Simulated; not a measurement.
# NbAg3, LDA with spin-orbit coupling: a self-consistent calculation at fixed positions

Program: an electronic-structure code (development build), plane waves with its own PAW datasets. The cell is a known structure type with other elements put in, then strained and with its atoms displaced. It was generated, and needn't be a real material.

## Input

Lengths are in Å, energies in eV and positions fractional. Keys for the starting density, mixing and convergence are left out.

```yaml
crystal:
  lattice:
    - [-0.008068, 4.19463, -0.03055]
    - [4.215072, -0.008068, -0.014949]
    - [2.118876, 2.124699, -4.382079]
  atoms:
    - { symbol: Nb, position: [0.98313, 0.012025, 0.008365] }
    - { symbol: Ag, position: [0.762782, 0.247791, 0.484058] }
    - { symbol: Ag, position: [0.268051, 0.745714, 0.490049] }
    - { symbol: Ag, position: [0.479216, 0.506602, 0.004809] }
kpoints:
  mp_grid: { grid: [5, 5, 4], shift: [0.5, 0.5, 0.0] }
magnetization:
  noncollinear: true
  spin_orbit: true
scf:
  occupations: { method: fermi_dirac, width: 0.0119 }
hamiltonian:
  pseudopotentials: { kind: paw_fr }
  xc: lda
basis:
  ecutwfc: 420
```

## Result

- Free energy: -26822.4704 eV per cell, -6705.6176 eV per atom (its zero depends on the PAW datasets)
- Energy extrapolated to zero smearing: -26822.4689 eV per cell
- Valence electrons: 70
- k-points at the start of the run: 51
- Spin: spinor wavefunctions, with every site's spin moment under 0.01 μB

Electrons near each atom are the smooth valence density's integral over a sphere (radii in Å: Nb 1.40, Ag 1.40). The spheres may overlap, only waves up to 11 Å⁻¹ are summed, and the values aren't ionic charges.

| Atom | Electrons |
|---|---|
| Nb 1 | 10.98 |
| Ag 2 | 18.08 |
| Ag 3 | 18.08 |
| Ag 4 | 18.09 |

Long-wave Fourier components of the smooth valence density, as its integral over the cell times exp(-iG·r), in electrons:

| h k l | d, Å | Re | Im |
|---|---|---|---|
| 0 0 1 | 4.359 | -6.08 | -3.48 |
| 0 1 1 | 3.805 | -6.62 | -0.07 |
| 1 0 1 | 3.801 | -5.13 | -1.04 |
| 0 1 0 | 3.784 | -6.43 | -0.03 |
| 1 0 0 | 3.758 | -6.63 | -0.96 |
| 1 -1 0 | 2.979 | -6.10 | 6.27 |
| 1 1 1 | 2.967 | -5.99 | 0.47 |
| 1 1 2 | 2.470 | 37.0 | 1.75 |
| 1 -1 1 | 2.466 | 36.9 | 1.40 |
| 1 -1 -1 | 2.453 | 36.1 | -0.85 |
| 1 1 0 | 2.436 | 36.5 | -0.51 |
| 1 0 2 | 2.405 | -6.33 | -0.81 |
| 0 1 2 | 2.400 | -4.63 | 0.24 |
| 0 1 -1 | 2.385 | -4.69 | -0.02 |

This state isn't known to be the ground state.
